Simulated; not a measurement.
# Zr4O12Ba4, r2SCAN +U: a self-consistent calculation at fixed positions

Program: an electronic-structure code (development build), plane waves with its own PAW datasets. The cell is a crystal's, with a point defect. It was generated, and needn't be a real material.

## Input

Lengths are in Å, energies in eV and positions fractional. Keys for the starting density, mixing and convergence are left out.

```yaml
crystal:
  lattice:
    - [4.22338449, 4.22338449, 0.0]
    - [-4.22338449, 4.22338449, 0.0]
    - [0.0, 0.0, 8.44676897]
  atoms:
    - { symbol: Zr, position: [0.0, 0.0, 0.0] }
    - { symbol: Zr, position: [0.0, 0.0, 0.5] }
    - { symbol: Zr, position: [0.5, 0.5, 0.010466868] }
    - { symbol: Zr, position: [0.5, 0.5, 0.489533132] }
    - { symbol: O, position: [0.25, 0.75, 0.0] }
    - { symbol: O, position: [0.25, 0.75, 0.5] }
    - { symbol: O, position: [0.75, 0.25, 0.0] }
    - { symbol: O, position: [0.75, 0.25, 0.5] }
    - { symbol: O, position: [0.25, 0.25, 0.0] }
    - { symbol: O, position: [0.25, 0.25, 0.5] }
    - { symbol: O, position: [0.75, 0.75, 0.0] }
    - { symbol: O, position: [0.75, 0.75, 0.5] }
    - { symbol: O, position: [0.0, 0.0, 0.25] }
    - { symbol: O, position: [0.0, 0.0, 0.75] }
    - { symbol: O, position: [0.5, 0.5, 0.25] }
    - { symbol: O, position: [0.5, 0.5, 0.75], spin: 1.0 }
    - { symbol: Ba, position: [0.5, 0.0, 0.25] }
    - { symbol: Ba, position: [0.5, 0.0, 0.75] }
    - { symbol: Ba, position: [0.0, 0.5, 0.25] }
    - { symbol: Ba, position: [0.0, 0.5, 0.75] }
kpoints:
  mp_grid: { grid: [3, 3, 2], shift: [0.5, 0.5, 0.5] }
magnetization:
  spin_polarized: true
scf:
  occupations: { method: fermi_dirac }
hamiltonian:
  pseudopotentials: { kind: paw }
  xc: r2scan
  hubbard:
    projectors: all-electron-ortho-atomic
    sites: [{ species: O, l: p, u_eff: 6.03 }]
basis:
  ecutwfc: 500
total_charge: 1
```

## Result

- Free energy: -47485.9665 eV per cell, -2374.2983 eV per atom (its zero depends on the PAW datasets)
- Energy extrapolated to zero smearing: -47485.9665 eV per cell
- Valence electrons: 159
- k-points at the start of the run: 9 (the crystal's symmetry wasn't imposed)
- Spin: collinear
- Total spin moment of the cell: about 1.0 μB

Electrons near each atom are the smooth valence density's integral over a sphere (radii in Å: Zr 1.40, O 0.95, Ba 1.40). The spheres may overlap, only waves up to 11 Å⁻¹ are summed, and the values aren't ionic charges. The spin moments are the program's own, from other spheres that don't overlap.

| Atom | Electrons | Spin moment, μB |
|---|---|---|
| Zr 1 | 10.12 | 0.00 |
| Zr 2 | 10.12 | 0.00 |
| Zr 3 | 10.17 | -0.01 |
| Zr 4 | 10.17 | -0.01 |
| O 5 | 5.82 | 0.00 |
| O 6 | 5.82 | 0.00 |
| O 7 | 5.82 | 0.00 |
| O 8 | 5.82 | 0.00 |
| O 9 | 5.82 | 0.02 |
| O 10 | 5.82 | 0.02 |
| O 11 | 5.82 | 0.02 |
| O 12 | 5.82 | 0.02 |
| O 13 | 5.82 | 0.00 |
| O 14 | 5.82 | 0.00 |
| O 15 | 5.87 | 0.00 |
| O 16 | 5.55 | 0.83 |
| Ba 17 | 7.32 | 0.00 |
| Ba 18 | 7.31 | 0.00 |
| Ba 19 | 7.32 | 0.00 |
| Ba 20 | 7.31 | 0.00 |

Long-wave Fourier components of the smooth valence density, as its integral over the cell times exp(-iG·r), in electrons:

| h k l | d, Å | Re | Im |
|---|---|---|---|
| 0 0 1 | 8.447 | 0.00 | -1.58 |
| 0 1 0 | 5.973 | 0.33 | 0.00 |
| 1 0 0 | 5.973 | 0.33 | 0.00 |
| 0 1 1 | 4.877 | 0.00 | 1.39 |
| 0 1 -1 | 4.877 | 0.00 | -1.39 |
| 1 0 1 | 4.877 | 0.00 | 1.39 |
| 1 0 -1 | 4.877 | 0.00 | -1.39 |
| 1 1 0 | 4.223 | 30.6 | 0.00 |
| 1 -1 0 | 4.223 | 30.3 | 0.00 |
| 0 0 2 | 4.223 | 31.1 | 0.00 |
| 1 1 1 | 3.777 | 0.00 | -1.11 |
| 1 1 -1 | 3.777 | 0.00 | 1.11 |
| 1 -1 1 | 3.777 | 0.00 | -1.24 |
| 1 -1 -1 | 3.777 | 0.00 | 1.24 |

This state isn't known to be the ground state.
